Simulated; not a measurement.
# Ti2P2, a composed functional: a self-consistent calculation at fixed positions

Program: an electronic-structure code (development build), plane waves with its own PAW datasets. The cell is a known structure type with other elements put in, at an estimated volume. It was generated, and needn't be a real material.

## Input

Lengths are in Å, energies in eV and positions fractional. Keys for the starting density, mixing and convergence are left out.

```yaml
crystal:
  lattice:
    - [1.616795, 2.80037, 0.0]
    - [-1.616795, 2.80037, 0.0]
    - [0.0, 0.0, 6.32482]
  atoms:
    - { symbol: Ti, position: [0.0, 0.0, 0.0] }
    - { symbol: Ti, position: [0.0, 0.0, 0.5] }
    - { symbol: P, position: [0.33333, 0.33334, 0.25] }
    - { symbol: P, position: [0.66666, 0.66667, 0.75] }
kpoints:
  mp_grid: { grid: [6, 6, 3], shift: [0.0, 0.0, 0.0] }
magnetization:
  spin_polarized: false
scf:
  occupations: { method: cold, width: 0.027 }
  lower_state_search: "off"
hamiltonian:
  pseudopotentials: { kind: paw }
  xc:
    exchange: { pbe: { weight: 1.0, kappa: 0.899, mu: 0.1404 } }
    correlation: pbe
basis:
  ecutwfc: 420
```

## Result

- Free energy: -6439.1503 eV per cell, -1609.7876 eV per atom (its zero depends on the PAW datasets)
- Energy extrapolated to zero smearing: -6439.1497 eV per cell
- Valence electrons: 34
- k-points at the start of the run: 14
- Spin: not polarised

Electrons near each atom are the smooth valence density's integral over a sphere (radii in Å: Ti 1.40, P 1.39). The spheres may overlap, only waves up to 11 Å⁻¹ are summed, and the values aren't ionic charges.

| Atom | Electrons |
|---|---|
| Ti 1 | 11.33 |
| Ti 2 | 11.33 |
| P 3 | 4.97 |
| P 4 | 4.97 |

Long-wave Fourier components of the smooth valence density, as its integral over the cell times exp(-iG·r), in electrons:

| h k l | d, Å | Re | Im |
|---|---|---|---|
| 0 0 2 | 3.162 | 11.1 | 0.00 |
| 1 0 0 | 2.800 | 12.3 | 0.00 |
| 0 1 0 | 2.800 | 12.3 | 0.00 |
| 1 1 0 | 2.800 | 12.3 | 0.00 |
| 0 1 1 | 2.561 | -2.03 | 0.00 |
| 0 1 -1 | 2.561 | 2.03 | 0.00 |
| 1 0 1 | 2.561 | -2.03 | 0.00 |
| 1 0 -1 | 2.561 | 2.03 | 0.00 |
| 1 1 1 | 2.561 | 2.03 | 0.00 |
| 1 1 -1 | 2.561 | -2.03 | 0.00 |
| 0 1 2 | 2.096 | 10.6 | 0.00 |
| 0 1 -2 | 2.096 | 10.6 | 0.00 |
| 1 0 2 | 2.096 | 10.6 | 0.00 |
| 1 0 -2 | 2.096 | 10.6 | 0.00 |

This state isn't known to be the ground state.
